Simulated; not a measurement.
# BeSe, r2SCAN: a self-consistent calculation at fixed positions

Program: an electronic-structure code (development build), plane waves with its own PAW datasets. The cell is a known structure type with other elements put in, then strained and with its atoms displaced. It was generated, and needn't be a real material.

## Input

Lengths are in Å, energies in eV and positions fractional. Keys for the starting density, mixing and convergence are left out.

```yaml
crystal:
  lattice:
    - [0.039332, 2.511334, 2.440722]
    - [2.593315, -0.005338, 2.485392]
    - [2.599234, 2.561923, -0.011257]
  atoms:
    - { symbol: Be, position: [0.948458, 0.020205, 0.983869] }
    - { symbol: Se, position: [0.190742, 0.269054, 0.267647] }
kpoints:
  mp_grid: { grid: [6, 6, 6], shift: [0.0, 0.5, 0.5] }
magnetization:
  spin_polarized: false
scf:
  occupations: { method: fermi_dirac }
  lower_state_search: "off"
hamiltonian:
  pseudopotentials: { kind: paw }
  xc: r2scan
basis:
  ecutwfc: 500
```

## Result

- Free energy: -5573.2430 eV per cell, -2786.6215 eV per atom (its zero depends on the PAW datasets)
- Energy extrapolated to zero smearing: -5573.2430 eV per cell
- Valence electrons: 18
- k-points at the start of the run: 108
- Spin: not polarised

Electrons near each atom are the smooth valence density's integral over a sphere (radii in Å: Be 1.31, Se 1.40). The spheres may overlap, only waves up to 11 Å⁻¹ are summed, and the values aren't ionic charges.

| Atom | Electrons |
|---|---|
| Be 1 | 2.29 |
| Se 2 | 15.38 |

Long-wave Fourier components of the smooth valence density, as the integral over the cell of the density times exp(-iG·r), in electrons:

| h k l | d, Å | Re | Im |
|---|---|---|---|
| 0 0 1 | 2.944 | -0.68 | -10.7 |
| 0 1 0 | 2.936 | -0.77 | -10.8 |
| 1 1 1 | 2.925 | -1.02 | 10.8 |
| 1 0 0 | 2.866 | 4.32 | -9.73 |
| 0 1 1 | 2.576 | -9.22 | 2.23 |
| 1 0 1 | 2.538 | -9.09 | -2.36 |
| 1 1 0 | 2.468 | -8.89 | -2.30 |
| 1 1 2 | 1.825 | 7.02 | 0.23 |
| 1 2 1 | 1.794 | 6.92 | 0.16 |
| 1 -1 0 | 1.792 | 6.07 | 3.26 |
| 0 1 -1 | 1.790 | 6.86 | -0.06 |
| 1 0 -1 | 1.770 | 5.98 | 3.15 |
| 2 1 1 | 1.750 | 5.84 | 3.31 |
| 1 2 2 | 1.555 | -0.64 | -5.78 |

This state isn't known to be the ground state.
